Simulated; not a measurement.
# RbHgF3, PBE: a self-consistent calculation at fixed positions

Program: an electronic-structure code (development build), plane waves with its own PAW datasets. The cell is a known structure type with other elements put in, at an estimated volume. It was generated, and needn't be a real material.

## Input

Lengths are in Å, energies in eV and positions fractional. Keys for the starting density, mixing and convergence are left out.

```yaml
crystal:
  lattice:
    - [4.596453, 0.0, 0.0]
    - [0.0, 4.596453, 0.0]
    - [0.0, 0.0, 4.596453]
  atoms:
    - { symbol: Rb, position: [0.0, 0.0, 0.0] }
    - { symbol: Hg, position: [0.5, 0.5, 0.5] }
    - { symbol: F, position: [0.0, 0.5, 0.5] }
    - { symbol: F, position: [0.5, 0.0, 0.5] }
    - { symbol: F, position: [0.5, 0.5, 0.0] }
kpoints:
  mp_grid: { grid: [4, 4, 4], shift: [0.5, 0.5, 0.5] }
magnetization:
  spin_polarized: false
scf:
  occupations: { method: fermi_dirac }
  lower_state_search: "off"
hamiltonian:
  pseudopotentials: { kind: paw }
  xc: pbe
basis:
  ecutwfc: 420
```

## Result

- Free energy: -19507.3671 eV per cell, -3901.4734 eV per atom (its zero depends on the PAW datasets)
- Energy extrapolated to zero smearing: -19507.3670 eV per cell
- Valence electrons: 50
- k-points at the start of the run: 4
- Spin: not polarised

Electrons near each atom are the smooth valence density's integral over a sphere (radii in Å: Rb 1.40, Hg 1.40, F 0.96). The spheres may overlap, only waves up to 11 Å⁻¹ are summed, and the values aren't ionic charges.

| Atom | Electrons |
|---|---|
| Rb 1 | 7.43 |
| Hg 2 | 18.38 |
| F 3 | 6.65 |
| F 4 | 6.65 |
| F 5 | 6.65 |

Long-wave Fourier components of the smooth valence density, as its integral over the cell times exp(-iG·r), in electrons:

| h k l | d, Å | Re | Im |
|---|---|---|---|
| 0 0 1 | 4.596 | -16.2 | 0.00 |
| 0 1 0 | 4.596 | -16.2 | 0.00 |
| 1 0 0 | 4.596 | -16.2 | 0.00 |
| 0 1 1 | 3.250 | 12.1 | 0.00 |
| 0 1 -1 | 3.250 | 12.1 | 0.00 |
| 1 0 1 | 3.250 | 12.1 | 0.00 |
| 1 0 -1 | 3.250 | 12.1 | 0.00 |
| 1 1 0 | 3.250 | 12.1 | 0.00 |
| 1 -1 0 | 3.250 | 12.1 | 0.00 |
| 1 1 1 | 2.654 | 7.61 | 0.00 |
| 1 1 -1 | 2.654 | 7.61 | 0.00 |
| 1 -1 1 | 2.654 | 7.61 | 0.00 |
| 1 -1 -1 | 2.654 | 7.61 | 0.00 |
| 0 0 2 | 2.298 | 25.9 | 0.00 |

This state isn't known to be the ground state.
